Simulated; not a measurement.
# AuTb2Si4Al6In, PBE: a self-consistent calculation at fixed positions

Program: an electronic-structure code (development build), plane waves with its own PAW datasets. The cell is a crystal's, with a point defect. It was generated, and needn't be a real material.

## Input

Lengths are in Å, energies in eV and positions fractional. Keys for the starting density, mixing and convergence are left out.

```yaml
crystal:
  lattice:
    - [2.137253, 3.773648, 0.060093]
    - [-2.305218, 3.870623, 0.023368]
    - [0.203619, -2.354387, 17.711132]
  atoms:
    - { symbol: Au, position: [0.979212, 0.024475, 0.006424] }
    - { symbol: Tb, position: [0.462638, 0.389421, 0.303368] }
    - { symbol: Tb, position: [0.541356, 0.575234, 0.700801] }
    - { symbol: Si, position: [0.137911, 0.1131, 0.403506] }
    - { symbol: Si, position: [0.851129, 0.853262, 0.58312] }
    - { symbol: Al, position: [0.677318, 0.678971, 0.040206] }
    - { symbol: Al, position: [0.343708, 0.304525, 0.948776] }
    - { symbol: Al, position: [0.81164, 0.828395, 0.439522] }
    - { symbol: Al, position: [0.17162, 0.198997, 0.554762] }
    - { symbol: Si, position: [0.755535, 0.708205, 0.200817] }
    - { symbol: Si, position: [0.269196, 0.24137, 0.805494] }
    - { symbol: Al, position: [0.043161, 0.068258, 0.153074] }
    - { symbol: Al, position: [0.967683, 0.9283, 0.842516] }
    - { symbol: In, position: [0.563212, 0.428915, 0.518389] }
kpoints:
  mp_grid: { grid: [5, 5, 1], shift: [0.5, 0.0, 0.0] }
magnetization:
  spin_polarized: false
scf:
  occupations: { method: fermi_dirac }
  lower_state_search: "off"
hamiltonian:
  pseudopotentials: { kind: paw }
  xc: pbe
basis:
  ecutwfc: 420
```

## Result

- Free energy: -44394.5623 eV per cell, -3171.0402 eV per atom (its zero depends on the PAW datasets)
- Energy extrapolated to zero smearing: -44393.6846 eV per cell
- Valence electrons: 104
- k-points at the start of the run: 13
- Spin: not polarised

Electrons near each atom are the smooth valence density's integral over a sphere (radii in Å: Au 1.40, Tb 1.40, Si 1.40, Al 1.40, In 1.40). The spheres may overlap, only waves up to 11 Å⁻¹ are summed, and the values aren't ionic charges.

| Atom | Electrons |
|---|---|
| Au 1 | 18.05 |
| Tb 2 | 16.81 |
| Tb 3 | 16.80 |
| Si 4 | 3.31 |
| Si 5 | 3.46 |
| Al 6 | 2.01 |
| Al 7 | 2.01 |
| Al 8 | 2.21 |
| Al 9 | 2.45 |
| Si 10 | 3.19 |
| Si 11 | 3.30 |
| Al 12 | 1.92 |
| Al 13 | 1.91 |
| In 14 | 11.86 |

Long-wave Fourier components of the smooth valence density, as its integral over the cell times exp(-iG·r), in electrons:

| h k l | d, Å | Re | Im |
|---|---|---|---|
| 0 0 1 | 17.734 | -6.46 | 0.67 |
| 0 0 2 | 8.867 | 4.84 | -2.63 |
| 0 0 3 | 5.911 | 25.6 | 1.08 |
| 0 0 4 | 4.434 | 29.6 | -7.80 |
| 0 1 0 | 3.902 | -12.9 | -8.59 |
| 0 1 -1 | 3.874 | 37.6 | 5.36 |
| 1 1 -1 | 3.803 | -16.0 | -3.89 |
| 1 1 0 | 3.792 | 35.8 | 1.59 |
| 1 0 0 | 3.764 | -16.8 | 5.72 |
| 0 1 1 | 3.750 | 14.8 | -0.49 |
| 1 0 -1 | 3.716 | 31.2 | 0.10 |
| 0 1 -2 | 3.677 | 12.8 | -5.96 |
| 1 1 -2 | 3.649 | 19.6 | 3.09 |
| 1 0 1 | 3.648 | 23.2 | -3.74 |

This state isn't known to be the ground state.
